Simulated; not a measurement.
# Pt3Tb, PBE: a self-consistent calculation at fixed positions

Program: an electronic-structure code (development build), plane waves with its own PAW datasets. The cell is a known structure type with other elements put in, at an estimated volume. It was generated, and needn't be a real material.

## Input

Lengths are in Å, energies in eV and positions fractional. Keys for the starting density, mixing and convergence are left out.

```yaml
crystal:
  lattice:
    - [4.122138, 0.0, 0.0]
    - [0.0, 4.122138, 0.0]
    - [0.0, 0.0, 4.122138]
  atoms:
    - { symbol: Pt, position: [0.0, 0.5, 0.5] }
    - { symbol: Pt, position: [0.5, 0.0, 0.5] }
    - { symbol: Pt, position: [0.5, 0.5, 0.0] }
    - { symbol: Tb, position: [0.0, 0.0, 0.0] }
kpoints:
  mp_grid: { grid: [5, 5, 5], shift: [0.5, 0.5, 0.5] }
magnetization:
  spin_polarized: false
scf:
  occupations: { method: fermi_dirac }
  lower_state_search: "off"
hamiltonian:
  pseudopotentials: { kind: paw }
  xc: pbe
basis:
  ecutwfc: 420
```

## Result

- Free energy: -47510.9967 eV per cell, -11877.7492 eV per atom (its zero depends on the PAW datasets)
- Energy extrapolated to zero smearing: -47510.5347 eV per cell
- Valence electrons: 73
- k-points at the start of the run: 10
- Spin: not polarised

Electrons near each atom are the smooth valence density's integral over a sphere (radii in Å: Pt 1.40, Tb 1.40). The spheres may overlap, only waves up to 11 Å⁻¹ are summed, and the values aren't ionic charges.

| Atom | Electrons |
|---|---|
| Pt 1 | 16.97 |
| Pt 2 | 16.97 |
| Pt 3 | 16.97 |
| Tb 4 | 17.09 |

Long-wave Fourier components of the smooth valence density, as its integral over the cell times exp(-iG·r), in electrons:

| h k l | d, Å | Re | Im |
|---|---|---|---|
| 0 0 1 | 4.122 | 0.60 | 0.00 |
| 0 1 0 | 4.122 | 0.60 | 0.00 |
| 1 0 0 | 4.122 | 0.60 | 0.00 |
| 0 1 1 | 2.915 | 0.78 | 0.00 |
| 0 1 -1 | 2.915 | 0.78 | 0.00 |
| 1 0 1 | 2.915 | 0.78 | 0.00 |
| 1 0 -1 | 2.915 | 0.78 | 0.00 |
| 1 1 0 | 2.915 | 0.78 | 0.00 |
| 1 -1 0 | 2.915 | 0.78 | 0.00 |
| 1 1 1 | 2.380 | 34.4 | 0.00 |
| 1 1 -1 | 2.380 | 34.4 | 0.00 |
| 1 -1 1 | 2.380 | 34.4 | 0.00 |
| 1 -1 -1 | 2.380 | 34.4 | 0.00 |
| 0 0 2 | 2.061 | 28.1 | 0.00 |

This state isn't known to be the ground state.
